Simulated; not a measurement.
# K2H2O4, r2SCAN: a self-consistent calculation at fixed positions

Program: an electronic-structure code (development build), plane waves with its own PAW datasets. The cell is a known structure type with other elements put in, at an estimated volume. It was generated, and needn't be a real material.

## Input

Lengths are in Å, energies in eV and positions fractional. Keys for the starting density, mixing and convergence are left out.

```yaml
crystal:
  lattice:
    - [-2.762976, 2.762976, 3.318494]
    - [2.762976, -2.762976, 3.318494]
    - [2.762976, 2.762976, -3.318494]
  atoms:
    - { symbol: K, position: [0.25, 0.25, 0.0] }
    - { symbol: K, position: [0.75, 0.75, 0.0] }
    - { symbol: H, position: [0.5, 0.0, 0.5] }
    - { symbol: H, position: [0.0, 0.5, 0.5] }
    - { symbol: O, position: [0.6408, 0.1408, 0.7816] }
    - { symbol: O, position: [0.1408, 0.3592, 0.5] }
    - { symbol: O, position: [0.3592, 0.8592, 0.2184] }
    - { symbol: O, position: [0.8592, 0.6408, 0.5] }
kpoints:
  mp_grid: { grid: [4, 4, 5], shift: [0.5, 0.5, 0.5] }
magnetization:
  spin_polarized: false
scf:
  occupations: { method: fermi_dirac }
  lower_state_search: "off"
hamiltonian:
  pseudopotentials: { kind: paw }
  xc: r2scan
basis:
  ecutwfc: 500
```

## Result

- Free energy: -5382.6508 eV per cell, -672.8314 eV per atom (its zero depends on the PAW datasets)
- Energy extrapolated to zero smearing: -5382.4155 eV per cell
- Valence electrons: 44
- k-points at the start of the run: 26
- Spin: not polarised

Electrons near each atom are the smooth valence density's integral over a sphere (radii in Å: K 1.40, H 0.66, O 0.95). The spheres may overlap, only waves up to 11 Å⁻¹ are summed, and the values aren't ionic charges.

| Atom | Electrons |
|---|---|
| K 1 | 7.90 |
| K 2 | 7.90 |
| H 3 | 1.06 |
| H 4 | 1.06 |
| O 5 | 5.50 |
| O 6 | 5.50 |
| O 7 | 5.50 |
| O 8 | 5.50 |

Long-wave Fourier components of the smooth valence density, as its integral over the cell times exp(-iG·r), in electrons:

| h k l | d, Å | Re | Im |
|---|---|---|---|
| 1 -1 0 | 3.907 | 3.00 | 0.00 |
| 0 0 1 | 3.907 | 3.00 | 0.00 |
| 1 1 -1 | 3.318 | 8.70 | 0.00 |
| 1 -1 -1 | 2.763 | 7.03 | 0.00 |
| 1 -1 1 | 2.763 | 7.03 | 0.00 |
| 0 2 -1 | 2.529 | -15.4 | 0.00 |
| 1 1 0 | 2.529 | -15.4 | 0.00 |
| 2 0 -1 | 2.529 | -15.4 | 0.00 |
| 1 1 -2 | 2.529 | -15.4 | 0.00 |
| 0 1 1 | 2.316 | 10.8 | 0.00 |
| 1 -2 0 | 2.316 | -10.8 | 0.00 |
| 1 -2 1 | 2.316 | 10.8 | 0.00 |
| 2 -1 0 | 2.316 | 10.8 | 0.00 |
| 2 -1 -1 | 2.316 | -10.8 | 0.00 |

This state isn't known to be the ground state.
